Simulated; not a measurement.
# As4Cu2Ho2, PBE: a self-consistent calculation at fixed positions

Program: an electronic-structure code (development build), plane waves with its own PAW datasets. The cell is strained, with displaced atoms. It was generated, and needn't be a real material.

## Input

Lengths are in Å, energies in eV and positions fractional. Keys for the starting density, mixing and convergence are left out.

```yaml
crystal:
  lattice:
    - [3.918904, -0.056549, 0.003466]
    - [-0.056549, 3.943128, -0.012679]
    - [0.008791, -0.032162, 9.354463]
  atoms:
    - { symbol: As, position: [0.725258, 0.253006, 0.015774] }
    - { symbol: As, position: [0.264896, 0.737485, 0.988989] }
    - { symbol: As, position: [0.270223, 0.161171, 0.656328] }
    - { symbol: As, position: [0.77722, 0.705504, 0.342945] }
    - { symbol: Cu, position: [0.77661, 0.246318, 0.512677] }
    - { symbol: Cu, position: [0.263593, 0.775536, 0.471188] }
    - { symbol: Ho, position: [0.262502, 0.265701, 0.233467] }
    - { symbol: Ho, position: [0.710348, 0.730791, 0.750893] }
kpoints:
  mp_grid: { grid: [5, 5, 2], shift: [0.5, 0.0, 0.5] }
magnetization:
  spin_polarized: true
scf:
  occupations: { method: fermi_dirac }
hamiltonian:
  pseudopotentials: { kind: paw }
  xc: pbe
basis:
  ecutwfc: 420
```

## Result

- Free energy: -55318.4733 eV per cell, -6914.8092 eV per atom (its zero depends on the PAW datasets)
- Energy extrapolated to zero smearing: -55318.3749 eV per cell
- Valence electrons: 140
- k-points at the start of the run: 25
- Spin: collinear
- Total spin moment of the cell: about 0.0 μB

Electrons near each atom are the smooth valence density's integral over a sphere (radii in Å: As 1.40, Cu 1.40, Ho 1.40). The spheres may overlap, only waves up to 11 Å⁻¹ are summed, and the values aren't ionic charges. The spin moments are the program's own, from other spheres that don't overlap.

| Atom | Electrons | Spin moment, μB |
|---|---|---|
| As 1 | 14.07 | 0.00 |
| As 2 | 14.06 | 0.00 |
| As 3 | 14.44 | 0.00 |
| As 4 | 14.44 | 0.00 |
| Cu 5 | 18.82 | 0.00 |
| Cu 6 | 18.97 | 0.00 |
| Ho 7 | 19.00 | -3.66 |
| Ho 8 | 18.98 | 3.67 |

Long-wave Fourier components of the smooth valence density, as its integral over the cell times exp(-iG·r), in electrons:

| h k l | d, Å | Re | Im |
|---|---|---|---|
| 0 0 1 | 9.354 | -21.6 | -2.20 |
| 0 0 2 | 4.677 | 13.5 | -0.82 |
| 0 1 0 | 3.942 | 1.31 | 1.03 |
| 1 0 0 | 3.918 | -6.25 | -0.80 |
| 0 1 -1 | 3.641 | 5.22 | -8.59 |
| 0 1 1 | 3.624 | -16.6 | 5.06 |
| 1 0 1 | 3.616 | -17.7 | -6.38 |
| 1 0 -1 | 3.611 | 8.76 | 3.26 |
| 0 0 3 | 3.118 | 8.55 | -5.57 |
| 0 1 -2 | 3.024 | 34.2 | 4.94 |
| 1 0 2 | 3.006 | -7.54 | 2.79 |
| 0 1 2 | 3.004 | -27.0 | -8.21 |
| 1 0 -2 | 3.001 | 13.5 | -1.84 |
| 1 -1 0 | 2.820 | -5.19 | -6.84 |

This state isn't known to be the ground state. An open f shell has many self-consistent states, and a run often ends in a higher one.
